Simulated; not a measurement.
# Sn2S2Ni3, r2SCAN +U with spin-orbit coupling: a self-consistent calculation at fixed positions

Program: an electronic-structure code (development build), plane waves with its own PAW datasets. The cell matches entry 1524229 of the Crystallography Open Database, at 0.990 times its volume per atom.

## Input

Lengths are in Å, energies in eV and positions fractional. Keys for the starting density, mixing and convergence are left out.

```yaml
crystal:
  lattice:
    - [5.384979, 0.0, 0.0]
    - [2.636956, 4.695156, 0.0]
    - [2.636956, 1.543378, 4.434237]
  atoms:
    - { symbol: Sn, position: [0.5, 0.5, 0.5] }
    - { symbol: S, position: [0.215, 0.215, 0.215] }
    - { symbol: S, position: [0.785, 0.785, 0.785] }
    - { symbol: Sn, position: [0.0, 0.0, 0.0] }
    - { symbol: Ni, position: [0.0, 0.5, 0.5], spin: 2, spin_axis: [1.0, 0.0, 0.0] }
    - { symbol: Ni, position: [0.5, 0.0, 0.5], spin: 2, spin_axis: [1.0, 0.0, 0.0] }
    - { symbol: Ni, position: [0.5, 0.5, 0.0], spin: 2, spin_axis: [1.0, 0.0, 0.0] }
kpoints:
  mp_grid: { grid: [4, 4, 4], shift: [0.0, 0.0, 0.0] }
magnetization:
  noncollinear: true
  spin_orbit: true
scf:
  occupations: { method: fermi_dirac }
hamiltonian:
  pseudopotentials: { kind: paw_fr }
  xc: r2scan
  hubbard:
    projectors: all-electron-ortho-atomic
    sites: [{ species: Ni, l: d, u_eff: 4.97 }]
basis:
  ecutwfc: 500
```

## Result

- Free energy: -31395.8605 eV per cell, -4485.1229 eV per atom (its zero depends on the PAW datasets)
- Energy extrapolated to zero smearing: -31395.8495 eV per cell
- Valence electrons: 94
- k-points at the start of the run: 24
- Spin: spinor wavefunctions
- Total spin moment of the cell: about (1.5, 0.0, 0.0) μB

Electrons near each atom are the smooth valence density's integral over a sphere (radii in Å: Sn 1.40, S 1.32, Ni 1.38). The spheres may overlap, only waves up to 11 Å⁻¹ are summed, and the values aren't ionic charges. The spin moments are the program's own, under a smooth weight round each atom that overlaps its neighbours', so an atom can show some of a neighbour's spin and they needn't add up to the total.

| Atom | Electrons | Spin moment (x, y, z), μB |
|---|---|---|
| Sn 1 | 12.24 | 0.01, 0.00, 0.00 |
| S 2 | 5.57 | -0.04, 0.00, 0.00 |
| S 3 | 5.57 | -0.04, 0.00, 0.00 |
| Sn 4 | 12.28 | -0.08, 0.00, 0.00 |
| Ni 5 | 18.05 | 0.62, 0.00, 0.00 |
| Ni 6 | 18.05 | 0.62, 0.00, 0.00 |
| Ni 7 | 18.05 | 0.62, 0.00, 0.00 |

Eigenvalues of the Hubbard occupation matrices (spin and orbital together):

- Ni 5 3d: 0.30 0.90 0.91 0.94 0.95 0.96 0.96 0.98 0.98 0.98
- Ni 6 3d: 0.30 0.90 0.91 0.94 0.95 0.96 0.96 0.98 0.98 0.98
- Ni 7 3d: 0.30 0.90 0.91 0.94 0.95 0.96 0.96 0.98 0.98 0.98

Long-wave Fourier components of the smooth valence density, as its integral over the cell times exp(-iG·r), in electrons:

| h k l | d, Å | Re | Im |
|---|---|---|---|
| 0 0 1 | 4.434 | -13.9 | 0.00 |
| 0 1 0 | 4.434 | -13.9 | 0.00 |
| 1 0 0 | 4.434 | -13.9 | 0.00 |
| 1 1 1 | 4.374 | 42.0 | 0.00 |
| 1 0 1 | 3.827 | -2.18 | 0.00 |
| 1 1 0 | 3.827 | -2.18 | 0.00 |
| 0 1 1 | 3.827 | -2.18 | 0.00 |
| 0 1 -1 | 2.720 | 6.17 | 0.00 |
| 1 0 -1 | 2.720 | 6.17 | 0.00 |
| 1 -1 0 | 2.720 | 6.17 | 0.00 |
| 1 1 2 | 2.692 | 4.41 | 0.00 |
| 1 2 1 | 2.692 | 4.41 | 0.00 |
| 2 1 1 | 2.692 | 4.41 | 0.00 |
| 1 1 -1 | 2.319 | 35.8 | 0.00 |

This state isn't known to be the ground state.
